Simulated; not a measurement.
# CH3F, a composed functional: a self-consistent calculation at fixed positions

Program: an electronic-structure code (development build), plane waves with its own PAW datasets. The system is an isolated atom, molecule or cluster in a periodic box.

## Input

Lengths are in Å, energies in eV and positions fractional. Keys for the starting density, mixing and convergence are left out.

```yaml
crystal:
  lattice:
    - [11.323351, 0.0, 0.0]
    - [0.0, 11.604139, 0.0]
    - [0.0, 0.0, 11.152603]
  atoms:
    - { symbol: C, position: [0.491097947, 0.476464064, 0.4865081] }
    - { symbol: H, position: [0.516591908, 0.417375666, 0.565726007] }
    - { symbol: H, position: [0.427725428, 0.434380815, 0.440373321] }
    - { symbol: F, position: [0.461750426, 0.582624334, 0.538509709] }
    - { symbol: H, position: [0.572274572, 0.487481001, 0.434273993] }
kpoints:
  mp_grid: { grid: [1, 1, 1], shift: [0.0, 0.0, 0.0] }
magnetization:
  spin_polarized: false
scf:
  occupations: { method: methfessel_paxton, width: 0.0238 }
  lower_state_search: "off"
hamiltonian:
  pseudopotentials: { kind: paw }
  xc: { exchange: { b88: 0.44, slater: 0.56 }, correlation: pbe }
basis:
  ecutwfc: 420
```

## Result

- Free energy: -1085.1797 eV per cell, -217.0359 eV per atom (its zero depends on the PAW datasets)
- Energy extrapolated to zero smearing: -1085.1797 eV per cell
- Valence electrons: 14
- k-points at the start of the run: 1
- Spin: not polarised

Electrons near each atom are the smooth valence density's integral over a sphere (radii in Å: C 1.06, H 0.66, F 0.96). The spheres may overlap, only waves up to 11 Å⁻¹ are summed, and the values aren't ionic charges.

| Atom | Electrons |
|---|---|
| C 1 | 4.78 |
| H 2 | 0.80 |
| H 3 | 0.98 |
| F 4 | 6.78 |
| H 5 | 0.86 |

Long-wave Fourier components of the smooth valence density, as its integral over the cell times exp(-iG·r), in electrons:

| h k l | d, Å | Re | Im |
|---|---|---|---|
| 0 1 0 | 11.604 | -12.4 | 2.05 |
| 1 0 0 | 11.323 | -13.2 | -1.79 |
| 0 0 1 | 11.153 | -13.2 | 1.04 |
| 1 1 0 | 8.104 | 12.5 | -0.45 |
| 1 -1 0 | 8.104 | 11.0 | 3.48 |
| 0 1 1 | 8.041 | 10.8 | -2.78 |
| 0 1 -1 | 8.041 | 12.6 | -1.19 |
| 1 0 1 | 7.946 | 12.8 | 0.67 |
| 1 0 -1 | 7.946 | 12.1 | 2.75 |
| 1 1 1 | 6.556 | -11.3 | 1.50 |
| 1 1 -1 | 6.556 | -12.2 | -0.59 |
| 1 -1 1 | 6.556 | -11.5 | -2.80 |
| 1 -1 -1 | 6.556 | -9.26 | -3.90 |
| 0 2 0 | 5.802 | 8.44 | -3.23 |

This state isn't known to be the ground state.
